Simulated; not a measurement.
# Au8, BLYP: a self-consistent calculation at fixed positions

Program: an electronic-structure code (development build), plane waves with its own PAW datasets. The cell is strained, with displaced atoms. It was generated, and needn't be a real material.

## Input

Lengths are in Å, energies in eV and positions fractional. Keys for the starting density, mixing and convergence are left out.

```yaml
crystal:
  lattice:
    - [-0.045597, 4.245921, 4.172071]
    - [4.133668, 0.072893, 4.053581]
    - [4.062162, 4.055925, 0.1444]
  atoms:
    - { symbol: Au, position: [0.017674, 0.027536, 0.004661] }
    - { symbol: Au, position: [0.992831, 0.039528, 0.472678] }
    - { symbol: Au, position: [0.020387, 0.513076, 0.95] }
    - { symbol: Au, position: [0.028657, 0.479172, 0.548092] }
    - { symbol: Au, position: [0.525542, 0.982561, 0.022554] }
    - { symbol: Au, position: [0.476138, 0.007001, 0.504155] }
    - { symbol: Au, position: [0.483382, 0.504274, 0.003938] }
    - { symbol: Au, position: [0.485934, 0.49608, 0.555195] }
kpoints:
  mp_grid: { grid: [4, 4, 4], shift: [0.0, 0.0, 0.0] }
magnetization:
  spin_polarized: false
scf:
  occupations: { method: fermi_dirac }
  lower_state_search: "off"
hamiltonian:
  pseudopotentials: { kind: paw }
  xc: blyp
basis:
  ecutwfc: 420
```

## Result

- Free energy: -105404.6879 eV per cell, -13175.5860 eV per atom (its zero depends on the PAW datasets)
- Energy extrapolated to zero smearing: -105404.6289 eV per cell
- Valence electrons: 152
- k-points at the start of the run: 36
- Spin: not polarised

Electrons near each atom are the smooth valence density's integral over a sphere (radii in Å: Au 1.40). The spheres may overlap, only waves up to 11 Å⁻¹ are summed, and the values aren't ionic charges.

| Atom | Electrons |
|---|---|
| Au 1 | 18.01 |
| Au 2 | 17.93 |
| Au 3 | 18.15 |
| Au 4 | 18.12 |
| Au 5 | 17.92 |
| Au 6 | 17.95 |
| Au 7 | 17.95 |
| Au 8 | 18.04 |

Long-wave Fourier components of the smooth valence density, as its integral over the cell times exp(-iG·r), in electrons:

| h k l | d, Å | Re | Im |
|---|---|---|---|
| 1 0 0 | 4.859 | 0.02 | -8.63 |
| 1 1 1 | 4.790 | -0.97 | -2.61 |
| 0 1 0 | 4.674 | -0.60 | -6.12 |
| 0 0 1 | 4.567 | 0.92 | 9.23 |
| 0 1 1 | 4.119 | -0.78 | -10.9 |
| 1 0 1 | 4.107 | 1.70 | 5.51 |
| 1 1 0 | 4.034 | -0.57 | -1.28 |
| 2 1 1 | 2.976 | -3.03 | -20.8 |
| 1 -1 0 | 2.951 | 0.57 | 11.2 |
| 1 2 1 | 2.893 | -0.82 | -0.75 |
| 1 0 -1 | 2.871 | -2.08 | -0.21 |
| 1 1 2 | 2.867 | 1.32 | -2.70 |
| 0 1 -1 | 2.789 | -0.41 | 18.7 |
| 2 0 1 | 2.537 | 1.42 | -1.95 |

This state isn't known to be the ground state.
